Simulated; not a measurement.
# P3Rh3Er3, r2SCAN: a self-consistent calculation at fixed positions

Program: an electronic-structure code (development build), plane waves with its own PAW datasets. The cell is a known structure type with other elements put in, then strained and with its atoms displaced. It was generated, and needn't be a real material.

## Input

Lengths are in Å, energies in eV and positions fractional. Keys for the starting density, mixing and convergence are left out.

```yaml
crystal:
  lattice:
    - [7.108082, 0.009023, 0.065315]
    - [-3.546227, 6.17701, -0.033615]
    - [0.032268, -0.000546, 3.577186]
  atoms:
    - { symbol: P, position: [0.286931, 0.977716, 0.488302] }
    - { symbol: P, position: [0.719974, 0.736659, 0.438511] }
    - { symbol: P, position: [0.943696, 0.251091, 0.520286] }
    - { symbol: Rh, position: [0.622018, 0.304237, 0.512355] }
    - { symbol: Rh, position: [0.329526, 0.678353, 0.461464] }
    - { symbol: Er, position: [0.606955, 0.025059, 0.018765] }
    - { symbol: Er, position: [0.411002, 0.427526, 0.03699] }
    - { symbol: Er, position: [0.010116, 0.611091, 0.080313] }
    - { symbol: Rh, position: [0.958561, 0.969877, 0.025198] }
kpoints:
  mp_grid: { grid: [3, 3, 5], shift: [0.5, 0.5, 0.5] }
magnetization:
  spin_polarized: false
scf:
  occupations: { method: fermi_dirac }
  lower_state_search: standard
hamiltonian:
  pseudopotentials: { kind: paw }
  xc: r2scan
total_charge: 1
basis:
  ecutwfc: 500
```

## Result

- Free energy: -57836.4317 eV per cell, -6426.2702 eV per atom (its zero depends on the PAW datasets)
- Energy extrapolated to zero smearing: -57835.8970 eV per cell
- Valence electrons: 131
- k-points at the start of the run: 23
- Spin: not polarised

Electrons near each atom are the smooth valence density's integral over a sphere (radii in Å: P 1.39, Rh 1.40, Er 1.40). The spheres may overlap, only waves up to 11 Å⁻¹ are summed, and the values aren't ionic charges.

| Atom | Electrons |
|---|---|
| P 1 | 4.74 |
| P 2 | 4.74 |
| P 3 | 4.50 |
| Rh 4 | 16.56 |
| Rh 5 | 16.60 |
| Er 6 | 20.28 |
| Er 7 | 20.11 |
| Er 8 | 20.14 |
| Rh 9 | 16.30 |

Long-wave Fourier components of the smooth valence density, as its integral over the cell times exp(-iG·r), in electrons:

| h k l | d, Å | Re | Im |
|---|---|---|---|
| 0 1 0 | 6.181 | -6.42 | 3.64 |
| 1 0 0 | 6.168 | -13.9 | 3.09 |
| 1 -1 0 | 6.155 | -12.2 | 0.10 |
| 0 0 1 | 3.577 | 26.6 | -18.2 |
| 1 1 0 | 3.569 | 18.4 | 41.5 |
| 1 -2 0 | 3.561 | 6.43 | 20.9 |
| 2 -1 0 | 3.554 | 10.5 | -17.9 |
| 1 0 1 | 3.115 | 8.71 | 1.28 |
| 1 -1 1 | 3.114 | 12.1 | 5.57 |
| 0 1 -1 | 3.096 | 1.61 | -3.54 |
| 0 1 1 | 3.095 | 16.4 | 8.32 |
| 0 2 0 | 3.091 | 18.5 | -4.87 |
| 2 0 0 | 3.084 | 26.4 | 2.12 |
| 2 -2 0 | 3.077 | 25.5 | 4.25 |

This state isn't known to be the ground state.
